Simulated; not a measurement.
# Ni2I4, PBE: a self-consistent calculation at fixed positions

Program: an electronic-structure code (development build), plane waves with its own PAW datasets. The cell is a crystal's, with a point defect. It was generated, and needn't be a real material.

## Input

Lengths are in Å, energies in eV and positions fractional. Keys for the starting density, mixing and convergence are left out.

```yaml
crystal:
  lattice:
    - [6.128075, 3.593996, -0.09965]
    - [-1.914567, 3.372077, -0.046442]
    - [-0.044676, -0.115848, 6.794608]
  atoms:
    - { symbol: Ni, position: [0.016396, 0.976712, 0.995357] }
    - { symbol: I, position: [0.505912, 0.483307, 0.998515] }
    - { symbol: I, position: [0.16478, 0.498744, 0.24698] }
    - { symbol: I, position: [0.671828, 0.004804, 0.243644] }
    - { symbol: I, position: [0.335672, 0.983321, 0.75059] }
    - { symbol: Ni, position: [0.829548, 0.510996, 0.746863] }
kpoints:
  mp_grid: { grid: [3, 5, 3], shift: [0.5, 0.0, 0.0] }
magnetization:
  spin_polarized: false
scf:
  occupations: { method: fermi_dirac }
  lower_state_search: "off"
hamiltonian:
  pseudopotentials: { kind: paw }
  xc: pbe
basis:
  ecutwfc: 420
```

## Result

- Free energy: -41724.5497 eV per cell, -6954.0916 eV per atom (its zero depends on the PAW datasets)
- Energy extrapolated to zero smearing: -41724.3783 eV per cell
- Valence electrons: 104
- k-points at the start of the run: 23
- Spin: not polarised

Electrons near each atom are the smooth valence density's integral over a sphere (radii in Å: Ni 1.38, I 1.40). The spheres may overlap, only waves up to 11 Å⁻¹ are summed, and the values aren't ionic charges.

| Atom | Electrons |
|---|---|
| Ni 1 | 17.12 |
| I 2 | 15.14 |
| I 3 | 15.09 |
| I 4 | 15.09 |
| I 5 | 15.07 |
| Ni 6 | 16.93 |

Long-wave Fourier components of the smooth valence density, as its integral over the cell times exp(-iG·r), in electrons:

| h k l | d, Å | Re | Im |
|---|---|---|---|
| 1 0 0 | 7.101 | 2.77 | 0.94 |
| 0 0 1 | 6.791 | 32.5 | 2.42 |
| 1 0 -1 | 4.978 | 4.21 | -1.60 |
| 1 0 1 | 4.841 | 0.05 | -0.66 |
| 0 1 0 | 3.877 | -0.09 | 2.79 |
| 2 0 0 | 3.551 | 0.47 | -1.12 |
| 1 1 0 | 3.422 | 2.24 | -1.27 |
| 0 1 -1 | 3.401 | 6.32 | 3.78 |
| 0 0 2 | 3.396 | -22.3 | -0.55 |
| 1 -1 0 | 3.383 | 1.03 | -7.75 |
| 0 1 1 | 3.334 | 1.12 | -2.00 |
| 2 0 -1 | 3.183 | 62.9 | -3.21 |
| 2 0 1 | 3.111 | -14.9 | -5.45 |
| 1 1 -1 | 3.099 | -15.2 | 3.27 |

This state isn't known to be the ground state.
